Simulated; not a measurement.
# K2OsCl6, PBE: a self-consistent calculation at fixed positions

Program: an electronic-structure code (development build), plane waves with its own PAW datasets. The cell matches entry 1011311 of the Crystallography Open Database, at 1.019 times its volume per atom.

## Input

Lengths are in Å, energies in eV and positions fractional. Keys for the starting density, mixing and convergence are left out.

```yaml
crystal:
  lattice:
    - [0.0, 4.89547, 4.89547]
    - [4.89547, 0.0, 4.89547]
    - [4.89547, 4.89547, 0.0]
  atoms:
    - { symbol: K, position: [0.25, 0.25, 0.25] }
    - { symbol: K, position: [0.75, 0.75, 0.75] }
    - { symbol: Os, position: [0.0, 0.0, 0.0] }
    - { symbol: Cl, position: [0.757, 0.243, 0.243] }
    - { symbol: Cl, position: [0.243, 0.757, 0.243] }
    - { symbol: Cl, position: [0.243, 0.757, 0.757] }
    - { symbol: Cl, position: [0.757, 0.243, 0.757] }
    - { symbol: Cl, position: [0.243, 0.243, 0.757] }
    - { symbol: Cl, position: [0.757, 0.757, 0.243] }
kpoints:
  mp_grid: { grid: [3, 3, 3], shift: [0.0, 0.0, 0.0] }
magnetization:
  spin_polarized: false
scf:
  occupations: { method: fermi_dirac, width: 0.0269 }
  lower_state_search: "off"
hamiltonian:
  pseudopotentials: { kind: paw }
  xc: pbe
basis:
  ecutwfc: 420
```

## Result

- Free energy: -20947.2617 eV per cell, -2327.4735 eV per atom (its zero depends on the PAW datasets)
- Energy extrapolated to zero smearing: -20947.2426 eV per cell
- Valence electrons: 76
- k-points at the start of the run: 4
- Spin: not polarised

Electrons near each atom are the smooth valence density's integral over a sphere (radii in Å: K 1.40, Os 1.40, Cl 1.28). The spheres may overlap, only waves up to 11 Å⁻¹ are summed, and the values aren't ionic charges.

| Atom | Electrons |
|---|---|
| K 1 | 7.79 |
| K 2 | 7.79 |
| Os 3 | 14.74 |
| Cl 4 | 6.22 |
| Cl 5 | 6.22 |
| Cl 6 | 6.22 |
| Cl 7 | 6.22 |
| Cl 8 | 6.22 |
| Cl 9 | 6.22 |

Long-wave Fourier components of the smooth valence density, as its integral over the cell times exp(-iG·r), in electrons:

| h k l | d, Å | Re | Im |
|---|---|---|---|
| 0 0 1 | 5.653 | 14.8 | 0.00 |
| 0 1 0 | 5.653 | 14.8 | 0.00 |
| 1 0 0 | 5.653 | 14.8 | 0.00 |
| 1 1 1 | 5.653 | 14.8 | 0.00 |
| 0 1 1 | 4.896 | 9.67 | 0.00 |
| 1 0 1 | 4.896 | 9.67 | 0.00 |
| 1 1 0 | 4.896 | 9.67 | 0.00 |
| 1 1 2 | 3.462 | 13.1 | 0.00 |
| 1 2 1 | 3.462 | 13.1 | 0.00 |
| 1 -1 0 | 3.462 | 13.1 | 0.00 |
| 2 1 1 | 3.462 | 13.1 | 0.00 |
| 0 1 -1 | 3.462 | 13.1 | 0.00 |
| 1 0 -1 | 3.462 | 13.1 | 0.00 |
| 0 1 2 | 2.952 | 8.52 | 0.00 |

This state isn't known to be the ground state.
